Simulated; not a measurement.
# Au4Sb4Te4, r2SCAN: a self-consistent calculation at fixed positions

Program: an electronic-structure code (development build), plane waves with its own PAW datasets. The cell is a known structure type with other elements put in, then strained and with its atoms displaced. It was generated, and needn't be a real material.

## Input

Lengths are in Å, energies in eV and positions fractional. Keys for the starting density, mixing and convergence are left out.

```yaml
crystal:
  lattice:
    - [6.572028, 0.14542, -0.103894]
    - [0.14542, 6.491702, 0.139222]
    - [-0.103894, 0.139222, 6.514865]
  atoms:
    - { symbol: Au, position: [0.010479, 0.945284, 0.025152] }
    - { symbol: Au, position: [0.484424, 0.023354, 0.456096] }
    - { symbol: Au, position: [0.500735, 0.555104, 0.006761] }
    - { symbol: Au, position: [0.034337, 0.492184, 0.517035] }
    - { symbol: Sb, position: [0.680719, 0.671306, 0.601301] }
    - { symbol: Sb, position: [0.937642, 0.379547, 0.140197] }
    - { symbol: Sb, position: [0.117085, 0.880741, 0.397076] }
    - { symbol: Sb, position: [0.344442, 0.121797, 0.846283] }
    - { symbol: Te, position: [0.380908, 0.376329, 0.338425] }
    - { symbol: Te, position: [0.130278, 0.62207, 0.859881] }
    - { symbol: Te, position: [0.817602, 0.161869, 0.579883] }
    - { symbol: Te, position: [0.661804, 0.839937, 0.117068] }
kpoints:
  mp_grid: { grid: [3, 3, 3], shift: [0.0, 0.5, 0.0] }
magnetization:
  spin_polarized: false
scf:
  occupations: { method: fermi_dirac }
  lower_state_search: "off"
hamiltonian:
  pseudopotentials: { kind: paw }
  xc: r2scan
basis:
  ecutwfc: 500
```

## Result

- Free energy: -106624.1734 eV per cell, -8885.3478 eV per atom (its zero depends on the PAW datasets)
- Energy extrapolated to zero smearing: -106624.1042 eV per cell
- Valence electrons: 200
- k-points at the start of the run: 14
- Spin: not polarised

Electrons near each atom are the smooth valence density's integral over a sphere (radii in Å: Au 1.40, Sb 1.40, Te 1.40). The spheres may overlap, only waves up to 11 Å⁻¹ are summed, and the values aren't ionic charges.

| Atom | Electrons |
|---|---|
| Au 1 | 18.22 |
| Au 2 | 18.29 |
| Au 3 | 18.25 |
| Au 4 | 18.29 |
| Sb 5 | 13.11 |
| Sb 6 | 13.12 |
| Sb 7 | 13.24 |
| Sb 8 | 12.99 |
| Te 9 | 14.34 |
| Te 10 | 14.43 |
| Te 11 | 14.23 |
| Te 12 | 14.45 |

Long-wave Fourier components of the smooth valence density, as its integral over the cell times exp(-iG·r), in electrons:

| h k l | d, Å | Re | Im |
|---|---|---|---|
| 1 0 0 | 6.564 | 6.27 | -4.18 |
| 0 0 1 | 6.508 | -4.97 | -9.36 |
| 0 1 0 | 6.482 | -2.02 | 10.3 |
| 1 1 0 | 4.721 | -12.1 | 6.58 |
| 1 0 -1 | 4.700 | -0.97 | -7.92 |
| 0 1 1 | 4.697 | -6.54 | 13.0 |
| 1 0 1 | 4.547 | 2.23 | -1.15 |
| 1 -1 0 | 4.511 | 1.13 | 1.50 |
| 0 1 -1 | 4.495 | -1.98 | 18.9 |
| 1 1 1 | 3.836 | 23.4 | -7.57 |
| 1 1 -1 | 3.807 | 23.1 | -1.64 |
| 1 -1 -1 | 3.804 | 28.7 | 13.9 |
| 1 -1 1 | 3.618 | 37.5 | -5.72 |
| 2 0 0 | 3.282 | 35.8 | -7.21 |

This state isn't known to be the ground state.
